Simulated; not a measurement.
# NbZr, r2SCANh: a self-consistent calculation at fixed positions

Program: an electronic-structure code (development build), plane waves with its own PAW datasets. The system is an isolated atom, molecule or cluster in a periodic box.

## Input

Lengths are in Å, energies in eV and positions fractional. Keys for the starting density, mixing and convergence are left out.

```yaml
crystal:
  lattice:
    - [14.289038, 0.0, 0.0]
    - [0.0, 14.289038, 0.0]
    - [0.0, 0.0, 14.289038]
  atoms:
    - { symbol: Nb, position: [0.5, 0.5, 0.361585813], spin: 5.0 }
    - { symbol: Zr, position: [0.5, 0.5, 0.638414187], spin: 2.0 }
kpoints:
  mp_grid: { grid: [1, 1, 1], shift: [0, 0, 0] }
magnetization:
  spin_polarized: true
scf:
  occupations: { method: fermi_dirac, width: 0.0624 }
hamiltonian:
  pseudopotentials: { kind: paw }
  xc: r2scanh
basis:
  ecutwfc: 500
```

## Result

- Free energy: -8746.4689 eV per cell, -4373.2344 eV per atom (its zero depends on the PAW datasets)
- Energy extrapolated to zero smearing: -8746.4681 eV per cell
- Valence electrons: 25
- k-points at the start of the run: 1
- Spin: collinear
- Total spin moment of the cell: about 7.0 μB

Electrons near each atom are the smooth valence density's integral over a sphere (radii in Å: Nb 1.40, Zr 1.40). The spheres may overlap, only waves up to 11 Å⁻¹ are summed, and the values aren't ionic charges. The spin moments are the program's own, from other spheres that don't overlap.

| Atom | Electrons | Spin moment, μB |
|---|---|---|
| Nb 1 | 11.07 | 3.81 |
| Zr 2 | 9.70 | 1.91 |

Long-wave Fourier components of the smooth valence density, as its integral over the cell times exp(-iG·r), in electrons:

| h k l | d, Å | Re | Im |
|---|---|---|---|
| 0 0 1 | 14.289 | -15.6 | -0.94 |
| 0 1 0 | 14.289 | -24.0 | 0.00 |
| 1 0 0 | 14.289 | -24.0 | 0.00 |
| 0 1 1 | 10.104 | 15.0 | 0.94 |
| 0 1 -1 | 10.104 | 15.0 | -0.94 |
| 1 0 1 | 10.104 | 15.0 | 0.94 |
| 1 0 -1 | 10.104 | 15.0 | -0.94 |
| 1 1 0 | 10.104 | 23.1 | 0.00 |
| 1 -1 0 | 10.104 | 23.1 | 0.00 |
| 1 1 1 | 8.250 | -14.4 | -0.93 |
| 1 1 -1 | 8.250 | -14.4 | 0.93 |
| 1 -1 1 | 8.250 | -14.4 | -0.93 |
| 1 -1 -1 | 8.250 | -14.4 | 0.93 |
| 0 0 2 | 7.144 | -3.39 | 1.36 |

A later search on this cell and these settings reached a state 165 meV per atom lower, so the state above isn't the ground state.
